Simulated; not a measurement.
# H2Rh6, r2SCAN: a self-consistent calculation at fixed positions

Program: an electronic-structure code (development build), plane waves with its own PAW datasets. The cell is a known structure type with other elements put in, at an estimated volume. It was generated, and needn't be a real material.

## Input

Lengths are in Å, energies in eV and positions fractional. Keys for the starting density, mixing and convergence are left out.

```yaml
crystal:
  lattice:
    - [5.09282, 0.0, 0.0]
    - [-2.54641, 4.410515, 0.0]
    - [0.0, 0.0, 4.062675]
  atoms:
    - { symbol: H, position: [0.3333, 0.6667, 0.25] }
    - { symbol: H, position: [0.6666, 0.3333, 0.75] }
    - { symbol: Rh, position: [0.833, 0.666, 0.25] }
    - { symbol: Rh, position: [0.167, 0.833, 0.75] }
    - { symbol: Rh, position: [0.334, 0.167, 0.25] }
    - { symbol: Rh, position: [0.167, 0.334, 0.75] }
    - { symbol: Rh, position: [0.833, 0.167, 0.25] }
    - { symbol: Rh, position: [0.666, 0.833, 0.75] }
kpoints:
  mp_grid: { grid: [4, 4, 5], shift: [0.0, 0.0, 0.0] }
magnetization:
  spin_polarized: false
scf:
  occupations: { method: methfessel_paxton, width: 0.0491 }
  lower_state_search: "off"
hamiltonian:
  pseudopotentials: { kind: paw }
  xc: r2scan
basis:
  ecutwfc: 500
```

## Result

- Free energy: -38517.7612 eV per cell, -4814.7202 eV per atom (its zero depends on the PAW datasets)
- Energy extrapolated to zero smearing: -38517.7605 eV per cell
- Valence electrons: 104
- k-points at the start of the run: 21
- Spin: not polarised

Electrons near each atom are the smooth valence density's integral over a sphere (radii in Å: H 0.66, Rh 1.40). The spheres may overlap, only waves up to 11 Å⁻¹ are summed, and the values aren't ionic charges.

| Atom | Electrons |
|---|---|
| H 1 | 0.46 |
| H 2 | 0.46 |
| Rh 3 | 16.65 |
| Rh 4 | 16.65 |
| Rh 5 | 16.65 |
| Rh 6 | 16.65 |
| Rh 7 | 16.65 |
| Rh 8 | 16.65 |

Long-wave Fourier components of the smooth valence density, as its integral over the cell times exp(-iG·r), in electrons:

| h k l | d, Å | Re | Im |
|---|---|---|---|
| 0 1 0 | 4.410 | 12.6 | 0.00 |
| 1 0 0 | 4.410 | 12.6 | 0.00 |
| 1 -1 0 | 4.410 | 12.6 | 0.00 |
| 0 1 1 | 2.988 | -17.5 | 0.00 |
| 0 1 -1 | 2.988 | 17.5 | 0.00 |
| 1 0 1 | 2.988 | 17.5 | 0.00 |
| 1 0 -1 | 2.988 | -17.5 | 0.00 |
| 1 -1 1 | 2.988 | -17.5 | 0.00 |
| 1 -1 -1 | 2.988 | 17.5 | 0.00 |
| 1 1 0 | 2.546 | -17.3 | 0.00 |
| 1 -2 0 | 2.546 | -17.3 | 0.00 |
| 2 -1 0 | 2.546 | -17.3 | 0.00 |
| 0 2 0 | 2.205 | -23.5 | 0.00 |
| 2 0 0 | 2.205 | -23.5 | 0.00 |

This state isn't known to be the ground state.
